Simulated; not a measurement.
# O4Cl4Ti4, r2SCAN: a self-consistent calculation at fixed positions

Program: an electronic-structure code (development build), plane waves with its own PAW datasets. The cell is strained, with displaced atoms. It was generated, and needn't be a real material.

## Input

Lengths are in Å, energies in eV and positions fractional. Keys for the starting density, mixing and convergence are left out.

```yaml
crystal:
  lattice:
    - [3.696701, -0.043437, -0.005946]
    - [-0.077122, 6.602567, -0.109678]
    - [-0.012635, -0.131265, 7.812363]
  atoms:
    - { symbol: O, position: [0.775269, 0.38489, 0.965453] }
    - { symbol: O, position: [0.770119, 0.881146, 0.974039] }
    - { symbol: O, position: [0.223106, 0.117411, 0.058632] }
    - { symbol: O, position: [0.275187, 0.611558, 0.07] }
    - { symbol: Cl, position: [0.27922, 0.134681, 0.658252] }
    - { symbol: Cl, position: [0.227402, 0.629747, 0.665934] }
    - { symbol: Cl, position: [0.74608, 0.35113, 0.351086] }
    - { symbol: Cl, position: [0.756537, 0.858927, 0.340757] }
    - { symbol: Ti, position: [0.270116, 0.373415, 0.888751] }
    - { symbol: Ti, position: [0.254526, 0.866716, 0.868888] }
    - { symbol: Ti, position: [0.764622, 0.115306, 0.0902] }
    - { symbol: Ti, position: [0.763987, 0.640492, 0.127784] }
kpoints:
  mp_grid: { grid: [5, 3, 3], shift: [0.0, 0.0, 0.5] }
magnetization:
  spin_polarized: false
scf:
  occupations: { method: fermi_dirac }
  lower_state_search: "off"
hamiltonian:
  pseudopotentials: { kind: paw }
  xc: r2scan
basis:
  ecutwfc: 500
```

## Result

- Free energy: -16644.1280 eV per cell, -1387.0107 eV per atom (its zero depends on the PAW datasets)
- Energy extrapolated to zero smearing: -16643.9747 eV per cell
- Valence electrons: 100
- k-points at the start of the run: 23
- Spin: not polarised

Electrons near each atom are the smooth valence density's integral over a sphere (radii in Å: O 0.95, Cl 1.28, Ti 1.40). The spheres may overlap, only waves up to 11 Å⁻¹ are summed, and the values aren't ionic charges.

| Atom | Electrons |
|---|---|
| O 1 | 5.87 |
| O 2 | 5.94 |
| O 3 | 5.91 |
| O 4 | 5.84 |
| Cl 5 | 6.29 |
| Cl 6 | 6.35 |
| Cl 7 | 6.24 |
| Cl 8 | 6.33 |
| Ti 9 | 11.46 |
| Ti 10 | 11.34 |
| Ti 11 | 12.42 |
| Ti 12 | 11.75 |

Long-wave Fourier components of the smooth valence density, as its integral over the cell times exp(-iG·r), in electrons:

| h k l | d, Å | Re | Im |
|---|---|---|---|
| 0 0 1 | 7.809 | 40.4 | -0.75 |
| 0 1 0 | 6.598 | 0.69 | 0.99 |
| 0 1 -1 | 5.125 | -0.42 | -0.70 |
| 0 1 1 | 4.959 | 2.42 | 0.44 |
| 0 0 2 | 3.905 | 13.1 | -2.40 |
| 1 0 0 | 3.696 | 1.56 | -0.03 |
| 0 1 -2 | 3.411 | -0.02 | -4.12 |
| 1 0 -1 | 3.346 | -26.8 | 2.43 |
| 1 0 1 | 3.336 | 30.0 | -0.72 |
| 0 1 2 | 3.312 | 3.21 | -5.06 |
| 0 2 0 | 3.299 | -2.08 | 0.00 |
| 1 -1 0 | 3.257 | 1.68 | 0.73 |
| 1 1 0 | 3.193 | 0.29 | 1.88 |
| 0 2 -1 | 3.076 | 14.9 | -0.71 |

This state isn't known to be the ground state.
